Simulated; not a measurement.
# BiKSe6Cs2, ωPBEh: a self-consistent calculation at fixed positions

Program: an electronic-structure code (development build), plane waves with its own PAW datasets. The cell is a known structure type with other elements put in, at an estimated volume. It was generated, and needn't be a real material.

## Input

Lengths are in Å, energies in eV and positions fractional. Keys for the starting density, mixing and convergence are left out.

```yaml
crystal:
  lattice:
    - [0.0, 5.430765, 5.430765]
    - [5.430765, 0.0, 5.430765]
    - [5.430765, 5.430765, 0.0]
  atoms:
    - { symbol: Bi, position: [0.0, 0.0, 0.0] }
    - { symbol: K, position: [0.5, 0.5, 0.5] }
    - { symbol: Se, position: [0.765, 0.235, 0.235] }
    - { symbol: Se, position: [0.235, 0.765, 0.235] }
    - { symbol: Se, position: [0.235, 0.765, 0.765] }
    - { symbol: Se, position: [0.765, 0.235, 0.765] }
    - { symbol: Se, position: [0.235, 0.235, 0.765] }
    - { symbol: Se, position: [0.765, 0.765, 0.235] }
    - { symbol: Cs, position: [0.25, 0.25, 0.25] }
    - { symbol: Cs, position: [0.75, 0.75, 0.75] }
kpoints:
  mp_grid: { grid: [2, 2, 2], shift: [0, 0, 0] }
magnetization:
  spin_polarized: false
scf:
  occupations: { method: fermi_dirac }
hamiltonian:
  pseudopotentials: { kind: paw }
  xc: wpbeh
basis:
  ecutwfc: 420
```

## Result

The hybrid ran on the mesh above. Its free energy and density were then corrected to a 3×3×3 mesh, by adding the change that a PBE run showed between the two meshes.

- Free energy: -58092.2117 eV per cell, -5809.2212 eV per atom (its zero depends on the PAW datasets)
- Valence electrons: 138
- k-points at the start of the run: 3
- Spin: not polarised

Electrons near each atom are the smooth valence density's integral over a sphere (radii in Å: Bi 1.40, K 1.40, Se 1.40, Cs 1.40). The spheres may overlap, only waves up to 11 Å⁻¹ are summed, and the values aren't ionic charges.

| Atom | Electrons |
|---|---|
| Bi 1 | 13.08 |
| K 2 | 8.05 |
| Se 3 | 14.92 |
| Se 4 | 14.92 |
| Se 5 | 14.92 |
| Se 6 | 14.92 |
| Se 7 | 14.92 |
| Se 8 | 14.92 |
| Cs 9 | 6.67 |
| Cs 10 | 6.67 |

Long-wave Fourier components of the smooth valence density, as its integral over the cell times exp(-iG·r), in electrons:

| h k l | d, Å | Re | Im |
|---|---|---|---|
| 0 0 1 | 6.271 | 13.1 | 0.00 |
| 0 1 0 | 6.271 | 13.1 | 0.00 |
| 1 0 0 | 6.271 | 13.1 | 0.00 |
| 1 1 1 | 6.271 | 13.1 | 0.00 |
| 0 1 1 | 5.431 | 35.2 | 0.00 |
| 1 0 1 | 5.431 | 35.2 | 0.00 |
| 1 1 0 | 5.431 | 35.2 | 0.00 |
| 0 1 -1 | 3.840 | 0.53 | 0.00 |
| 1 0 -1 | 3.840 | 0.53 | 0.00 |
| 1 1 2 | 3.840 | 0.53 | 0.00 |
| 1 2 1 | 3.840 | 0.53 | 0.00 |
| 1 -1 0 | 3.840 | 0.53 | 0.00 |
| 2 1 1 | 3.840 | 0.53 | 0.00 |
| 0 1 2 | 3.275 | 1.00 | 0.00 |

This state isn't known to be the ground state.
